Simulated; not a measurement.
# Cl2Ba2Sn2Pd, PBE: a self-consistent calculation at fixed positions

Program: an electronic-structure code (development build), plane waves with its own PAW datasets. The cell is a known structure type with other elements put in, then strained and with its atoms displaced. It was generated, and needn't be a real material.

## Input

Lengths are in Å, energies in eV and positions fractional. Keys for the starting density, mixing and convergence are left out.

```yaml
crystal:
  lattice:
    - [0.016601, 4.910409, 0.007044]
    - [4.758023, 0.016601, 0.049711]
    - [2.30298, 2.451555, -7.849319]
  atoms:
    - { symbol: Cl, position: [0.756005, 0.275206, 0.483765] }
    - { symbol: Cl, position: [0.309178, 0.706587, 0.516964] }
    - { symbol: Ba, position: [0.333366, 0.318861, 0.327913] }
    - { symbol: Ba, position: [0.644861, 0.714446, 0.708118] }
    - { symbol: Sn, position: [0.535355, 0.002258, 0.980912] }
    - { symbol: Sn, position: [0.038459, 0.420032, 0.005783] }
    - { symbol: Pd, position: [0.020303, 0.966702, 0.006859] }
kpoints:
  mp_grid: { grid: [4, 4, 3], shift: [0.5, 0.0, 0.0] }
magnetization:
  spin_polarized: false
scf:
  occupations: { method: fermi_dirac }
  lower_state_search: "off"
hamiltonian:
  pseudopotentials: { kind: paw }
  xc: pbe
basis:
  ecutwfc: 420
```

## Result

- Free energy: -33084.2643 eV per cell, -4726.3235 eV per atom (its zero depends on the PAW datasets)
- Energy extrapolated to zero smearing: -33084.2179 eV per cell
- Valence electrons: 80
- k-points at the start of the run: 24
- Spin: not polarised

Electrons near each atom are the smooth valence density's integral over a sphere (radii in Å: Cl 1.28, Ba 1.40, Sn 1.40, Pd 1.40). The spheres may overlap, only waves up to 11 Å⁻¹ are summed, and the values aren't ionic charges.

| Atom | Electrons |
|---|---|
| Cl 1 | 6.37 |
| Cl 2 | 6.38 |
| Ba 3 | 7.50 |
| Ba 4 | 7.54 |
| Sn 5 | 12.52 |
| Sn 6 | 12.70 |
| Pd 7 | 17.86 |

Long-wave Fourier components of the smooth valence density, as its integral over the cell times exp(-iG·r), in electrons:

| h k l | d, Å | Re | Im |
|---|---|---|---|
| 0 0 1 | 7.876 | 23.6 | 1.06 |
| 1 0 0 | 4.692 | 6.16 | -2.18 |
| 1 0 1 | 4.684 | 10.2 | -4.73 |
| 0 1 0 | 4.581 | 9.77 | -1.97 |
| 0 1 1 | 4.528 | 7.97 | 0.79 |
| 0 0 2 | 3.938 | 35.3 | 2.14 |
| 1 0 -1 | 3.592 | 22.8 | 1.64 |
| 1 0 2 | 3.581 | 18.0 | -6.60 |
| 0 1 -1 | 3.563 | 25.7 | -2.50 |
| 0 1 2 | 3.489 | 20.7 | -2.65 |
| 1 1 1 | 3.428 | -5.06 | -0.48 |
| 1 -1 0 | 3.405 | -2.70 | 7.23 |
| 1 1 0 | 3.163 | -1.43 | -0.15 |
| 1 -1 1 | 3.141 | -1.19 | 0.16 |

This state isn't known to be the ground state.
